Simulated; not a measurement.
# CrN2H, LDA with spin-orbit coupling: a self-consistent calculation at fixed positions

Program: an electronic-structure code (development build), plane waves with its own PAW datasets. The cell is a known structure type with other elements put in, at an estimated volume. It was generated, and needn't be a real material.

## Input

Lengths are in Å, energies in eV and positions fractional. Keys for the starting density, mixing and convergence are left out.

```yaml
crystal:
  lattice:
    - [2.94979294, 0.0, 0.0]
    - [-1.47489647, 2.55460008, 0.0]
    - [-1.47489647, 0.8515337, 4.60073701]
  atoms:
    - { symbol: Cr, position: [0.0, 0.0, 0.0], spin: 3, spin_axis: [-0.30064, 0.17358, 0.93781] }
    - { symbol: "N", position: [0.4051, 0.5949, 0.2153] }
    - { symbol: "N", position: [0.5949, 0.4051, 0.7847] }
    - { symbol: H, position: [0.5, 0.5, 0.5] }
kpoints:
  mp_grid: { grid: [7, 7, 4], shift: [0.0, 0.0, 0.0] }
magnetization:
  noncollinear: true
  spin_orbit: true
scf:
  occupations: { method: fermi_dirac, width: 0.0983 }
hamiltonian:
  pseudopotentials: { kind: paw_fr }
  xc: lda
basis:
  ecutwfc: 420
```

## Result

- Free energy: -4086.5707 eV per cell, -1021.6427 eV per atom (its zero depends on the PAW datasets)
- Energy extrapolated to zero smearing: -4086.5334 eV per cell
- Valence electrons: 25
- k-points at the start of the run: 99
- Spin: spinor wavefunctions
- Total spin moment of the cell: about (-0.3, 0.2, 1.0) μB

Electrons near each atom are the smooth valence density's integral over a sphere (radii in Å: Cr 1.40, N 1.02, H 0.66). The spheres may overlap, only waves up to 11 Å⁻¹ are summed, and the values aren't ionic charges. The spin moments are the program's own, under a smooth weight round each atom that overlaps its neighbours', so an atom can show some of a neighbour's spin and they needn't add up to the total.

| Atom | Electrons | Spin moment (x, y, z), μB |
|---|---|---|
| Cr 1 | 14.49 | -0.36, 0.21, 1.13 |
| N 2 | 4.89 | -0.01, 0.00, 0.01 |
| N 3 | 4.89 | -0.01, 0.00, 0.01 |
| H 4 | 0.70 | 0.03, -0.02, -0.09 |

Long-wave Fourier components of the smooth valence density, as its integral over the cell times exp(-iG·r), in electrons:

| h k l | d, Å | Re | Im |
|---|---|---|---|
| 0 0 1 | 4.601 | 12.5 | 0.00 |
| 0 1 0 | 2.512 | 3.00 | 0.00 |
| 1 0 0 | 2.512 | 3.00 | 0.00 |
| 1 -1 -1 | 2.512 | 3.00 | 0.00 |
| 0 1 1 | 2.396 | 10.2 | 0.00 |
| 1 0 -1 | 2.396 | 10.2 | 0.00 |
| 1 -1 0 | 2.396 | 10.2 | 0.00 |
| 0 0 2 | 2.300 | 3.31 | 0.00 |
| 0 1 -1 | 2.053 | 3.96 | 0.00 |
| 1 0 1 | 2.053 | 3.96 | 0.00 |
| 1 -1 -2 | 2.053 | 3.96 | 0.00 |
| 0 1 2 | 1.875 | 9.34 | 0.00 |
| 1 0 -2 | 1.875 | 9.34 | 0.00 |
| 1 -1 1 | 1.875 | 9.34 | 0.00 |

This state isn't known to be the ground state.
